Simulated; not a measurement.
# ZrPO4, r2SCAN: a self-consistent calculation at fixed positions

Program: an electronic-structure code (development build), plane waves with its own PAW datasets. The cell is disordered. It was generated, and needn't be a real material.

## Input

Lengths are in Å, energies in eV and positions fractional. Keys for the starting density, mixing and convergence are left out.

```yaml
crystal:
  lattice:
    - [3.987851, -0.124183, -0.451294]
    - [-0.044291, 3.389279, -0.009577]
    - [0.414818, -0.743526, 3.124656]
  atoms:
    - { symbol: Zr, position: [0.294396, 0.977314, 0.242255] }
    - { symbol: P, position: [0.831416, 0.356796, 0.596305] }
    - { symbol: O, position: [0.798695, 0.955003, 0.990581] }
    - { symbol: O, position: [0.760873, 0.82732, 0.482883] }
    - { symbol: O, position: [0.439259, 0.573225, 0.630998] }
    - { symbol: O, position: [0.673834, 0.412639, 0.114206] }
kpoints:
  mp_grid: { grid: [5, 6, 6], shift: [0.0, 0.0, 0.5] }
magnetization:
  spin_polarized: false
scf:
  occupations: { method: fermi_dirac, width: 0.0123 }
  lower_state_search: "off"
hamiltonian:
  pseudopotentials: { kind: paw }
  xc: r2scan
total_charge: -1
basis:
  ecutwfc: 500
```

## Result

- Free energy: -7187.6599 eV per cell, -1197.9433 eV per atom (its zero depends on the PAW datasets)
- Energy extrapolated to zero smearing: -7187.6594 eV per cell
- Valence electrons: 42
- k-points at the start of the run: 90
- Spin: not polarised

Electrons near each atom are the smooth valence density's integral over a sphere (radii in Å: Zr 1.40, P 1.39, O 0.95). The spheres may overlap, only waves up to 11 Å⁻¹ are summed, and the values aren't ionic charges.

| Atom | Electrons |
|---|---|
| Zr 1 | 11.11 |
| P 2 | 8.20 |
| O 3 | 6.17 |
| O 4 | 6.30 |
| O 5 | 6.15 |
| O 6 | 6.28 |

Long-wave Fourier components of the smooth valence density, as its integral over the cell times exp(-iG·r), in electrons:

| h k l | d, Å | Re | Im |
|---|---|---|---|
| 1 0 0 | 4.011 | -5.89 | 6.98 |
| 0 1 0 | 3.293 | 3.75 | 4.28 |
| 0 0 1 | 3.148 | -0.89 | -5.07 |
| 0 1 -1 | 2.598 | 3.91 | 1.56 |
| 1 -1 0 | 2.595 | 5.15 | -0.60 |
| 1 1 0 | 2.498 | 3.71 | -2.21 |
| 1 0 1 | 2.496 | 0.02 | 2.80 |
| 1 0 -1 | 2.457 | 2.70 | 2.45 |
| 1 -1 1 | 2.226 | -10.2 | -0.25 |
| 1 1 -1 | 2.138 | 6.90 | -0.71 |
| 0 1 1 | 2.050 | 0.66 | -7.42 |
| 2 0 0 | 2.005 | -7.71 | 3.88 |
| 1 -1 -1 | 1.835 | 3.44 | -4.81 |
| 1 1 1 | 1.815 | -0.95 | 1.44 |

This state isn't known to be the ground state.
